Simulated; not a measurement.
# BaTiO3, revPBE0: a self-consistent calculation at fixed positions

Program: an electronic-structure code (development build), plane waves with its own PAW datasets. The cell matches entry 9014668 of the Crystallography Open Database, at 0.969 times its volume per atom.

## Input

Lengths are in Å, energies in eV and positions fractional. Keys for the starting density, mixing and convergence are left out.

```yaml
crystal:
  lattice:
    - [3.95688293, 0.0, 0.0]
    - [0.0, 3.95688293, 0.0]
    - [0.0, 0.0, 3.98003764]
  atoms:
    - { symbol: Ba, position: [0.0, 0.0, 0.0], spin: 0.0 }
    - { symbol: Ti, position: [0.5, 0.5, 0.5021], spin: 1.0 }
    - { symbol: O, position: [0.5, 0.5, 0.9847], spin: 0.0 }
    - { symbol: O, position: [0.5, 0.0, 0.513], spin: 0.0 }
    - { symbol: O, position: [0.0, 0.5, 0.513], spin: 0.0 }
kpoints:
  mp_grid: { grid: [3, 3, 3], shift: [0, 0, 0] }
magnetization:
  spin_polarized: true
scf:
  occupations: { method: fermi_dirac }
hamiltonian:
  pseudopotentials: { kind: paw }
  xc: revpbe0
basis:
  ecutwfc: 420
```

## Result

The hybrid ran on the mesh above. Its free energy and density were then corrected to a 5×5×5 mesh, by adding the change that a revPBE run showed between the two meshes.

- Free energy: -10173.0202 eV per cell, -2034.6040 eV per atom (its zero depends on the PAW datasets)
- Valence electrons: 40
- k-points at the start of the run: 6
- Spin: collinear, with every site's spin moment under 0.01 μB

Electrons near each atom are the smooth valence density's integral over a sphere (radii in Å: Ba 1.40, Ti 1.40, O 0.95). The spheres may overlap, only waves up to 11 Å⁻¹ are summed, and the values aren't ionic charges.

| Atom | Electrons |
|---|---|
| Ba 1 | 7.45 |
| Ti 2 | 11.76 |
| O 3 | 5.78 |
| O 4 | 5.78 |
| O 5 | 5.78 |

Long-wave Fourier components of the smooth valence density, as its integral over the cell times exp(-iG·r), in electrons:

| h k l | d, Å | Re | Im |
|---|---|---|---|
| 0 0 1 | 3.980 | -8.47 | 1.48 |
| 0 1 0 | 3.957 | -8.47 | 0.00 |
| 1 0 0 | 3.957 | -8.47 | 0.00 |
| 0 1 1 | 2.806 | 5.37 | -0.52 |
| 0 1 -1 | 2.806 | 5.37 | 0.52 |
| 1 0 1 | 2.806 | 5.37 | -0.52 |
| 1 0 -1 | 2.806 | 5.37 | 0.52 |
| 1 1 0 | 2.798 | 5.33 | 0.00 |
| 1 -1 0 | 2.798 | 5.33 | 0.00 |
| 1 1 1 | 2.289 | 7.03 | -0.16 |
| 1 1 -1 | 2.289 | 7.03 | 0.16 |
| 1 -1 1 | 2.289 | 7.03 | -0.16 |
| 1 -1 -1 | 2.289 | 7.03 | 0.16 |
| 0 0 2 | 1.990 | 14.6 | -0.52 |

This state isn't known to be the ground state. A hybrid can settle in a wrong state on a partly filled d or f shell, so these values are doubtful.
